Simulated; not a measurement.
# Ir2B4, r2SCAN with spin-orbit coupling: a self-consistent calculation at fixed positions

Program: an electronic-structure code (development build), plane waves with its own PAW datasets. The cell is a known structure type with other elements put in, at an estimated volume. It was generated, and needn't be a real material.

## Input

Lengths are in Å, energies in eV and positions fractional. Keys for the starting density, mixing and convergence are left out.

```yaml
crystal:
  lattice:
    - [4.241298, 0.0, 0.0]
    - [0.0, 4.883349, 0.0]
    - [0.0, 0.0, 2.379633]
  atoms:
    - { symbol: Ir, position: [0.0, 0.0, 0.0] }
    - { symbol: Ir, position: [0.5, 0.5, 0.5] }
    - { symbol: B, position: [0.1617, 0.3727, 0.0] }
    - { symbol: B, position: [0.8383, 0.6273, 0.0] }
    - { symbol: B, position: [0.6617, 0.1273, 0.5] }
    - { symbol: B, position: [0.3383, 0.8727, 0.5] }
kpoints:
  mp_grid: { grid: [4, 4, 7], shift: [0.0, 0.5, 0.0] }
magnetization:
  noncollinear: true
  spin_orbit: true
scf:
  occupations: { method: gaussian, width: 0.018 }
hamiltonian:
  pseudopotentials: { kind: paw_fr }
  xc: r2scan
basis:
  ecutwfc: 500
```

## Result

- Free energy: -24463.9617 eV per cell, -4077.3269 eV per atom (its zero depends on the PAW datasets)
- Energy extrapolated to zero smearing: -24463.9611 eV per cell
- Valence electrons: 46
- k-points at the start of the run: 24
- Spin: spinor wavefunctions, with every site's spin moment under 0.01 μB

Electrons near each atom are the smooth valence density's integral over a sphere (radii in Å: Ir 1.40, B 1.15). The spheres may overlap, only waves up to 11 Å⁻¹ are summed, and the values aren't ionic charges.

| Atom | Electrons |
|---|---|
| Ir 1 | 17.80 |
| Ir 2 | 17.80 |
| B 3 | 3.70 |
| B 4 | 3.70 |
| B 5 | 3.70 |
| B 6 | 3.70 |

Long-wave Fourier components of the smooth valence density, as its integral over the cell times exp(-iG·r), in electrons:

| h k l | d, Å | Re | Im |
|---|---|---|---|
| 1 1 0 | 3.202 | 19.0 | 0.00 |
| 1 -1 0 | 3.202 | 19.0 | 0.00 |
| 0 2 0 | 2.442 | 15.7 | 0.00 |
| 0 1 1 | 2.139 | 11.0 | 0.00 |
| 0 1 -1 | 2.139 | 11.0 | 0.00 |
| 2 0 0 | 2.121 | 11.5 | 0.00 |
| 1 2 0 | 2.116 | 2.16 | 0.00 |
| 1 -2 0 | 2.116 | -2.16 | 0.00 |
| 1 0 1 | 2.075 | 13.5 | 0.00 |
| 1 0 -1 | 2.075 | 13.5 | 0.00 |
| 2 1 0 | 1.945 | -1.10 | 0.00 |
| 2 -1 0 | 1.945 | 1.10 | 0.00 |
| 1 1 1 | 1.910 | -1.04 | 0.00 |
| 1 1 -1 | 1.910 | -1.04 | 0.00 |

This state isn't known to be the ground state.
